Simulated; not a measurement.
# Hf4TlSi4, revPBE with spin-orbit coupling: a self-consistent calculation at fixed positions

Program: an electronic-structure code (development build), plane waves with its own PAW datasets. The cell is a known structure type with other elements put in, at an estimated volume. It was generated, and needn't be a real material.

## Input

Lengths are in Å, energies in eV and positions fractional. Keys for the starting density, mixing and convergence are left out.

```yaml
crystal:
  lattice:
    - [0.0, 3.893216, 0.0]
    - [5.032639, -1.946608, 0.0]
    - [-1.972886, 1.946608, -8.446954]
  atoms:
    - { symbol: Hf, position: [0.10824, 0.83548, 0.619] }
    - { symbol: Hf, position: [0.89176, 0.16452, 0.381] }
    - { symbol: Hf, position: [0.75394, 0.34985, 0.84197] }
    - { symbol: Hf, position: [0.24606, 0.65015, 0.15803] }
    - { symbol: Tl, position: [0.0, 0.0, 0.0] }
    - { symbol: Si, position: [0.384, 0.3815, 0.6135] }
    - { symbol: Si, position: [0.616, 0.6185, 0.3865] }
    - { symbol: Si, position: [0.4622, 0.7747, 0.8503] }
    - { symbol: Si, position: [0.5378, 0.2253, 0.1497] }
kpoints:
  mp_grid: { grid: [5, 4, 2], shift: [0.0, 0.0, 0.5] }
magnetization:
  noncollinear: true
  spin_orbit: true
scf:
  occupations: { method: methfessel_paxton, width: 0.2911 }
hamiltonian:
  pseudopotentials: { kind: paw_fr }
  xc: revpbe
basis:
  ecutwfc: 420
```

## Result

- Free energy: -77040.5488 eV per cell, -8560.0610 eV per atom (its zero depends on the PAW datasets)
- Energy extrapolated to zero smearing: -77040.5447 eV per cell
- Valence electrons: 133
- k-points at the start of the run: 20
- Spin: spinor wavefunctions, with every site's spin moment under 0.01 μB

Electrons near each atom are the smooth valence density's integral over a sphere (radii in Å: Hf 1.40, Tl 1.40, Si 1.40). The spheres may overlap, only waves up to 11 Å⁻¹ are summed, and the values aren't ionic charges.

| Atom | Electrons |
|---|---|
| Hf 1 | 23.91 |
| Hf 2 | 23.91 |
| Hf 3 | 23.95 |
| Hf 4 | 23.95 |
| Tl 5 | 11.86 |
| Si 6 | 3.56 |
| Si 7 | 3.56 |
| Si 8 | 3.76 |
| Si 9 | 3.76 |

Long-wave Fourier components of the smooth valence density, as its integral over the cell times exp(-iG·r), in electrons:

| h k l | d, Å | Re | Im |
|---|---|---|---|
| 0 0 1 | 8.447 | 1.50 | 0.00 |
| 0 1 0 | 4.901 | 3.75 | 0.00 |
| 0 1 -1 | 4.732 | -19.7 | 0.00 |
| 0 0 2 | 4.223 | -5.19 | 0.00 |
| 0 1 1 | 3.874 | -14.4 | 0.00 |
| 0 1 -2 | 3.634 | -38.1 | 0.00 |
| 1 0 0 | 3.600 | 33.5 | 0.00 |
| 1 -1 1 | 3.600 | 33.5 | 0.00 |
| 1 0 1 | 3.479 | -26.8 | 0.00 |
| 1 -1 0 | 3.479 | -26.8 | 0.00 |
| 1 0 -1 | 3.167 | 0.43 | 0.00 |
| 1 -1 2 | 3.167 | 0.45 | 0.00 |
| 1 0 2 | 2.934 | -44.7 | 0.00 |
| 1 -1 -1 | 2.934 | -44.8 | 0.00 |

This state isn't known to be the ground state.
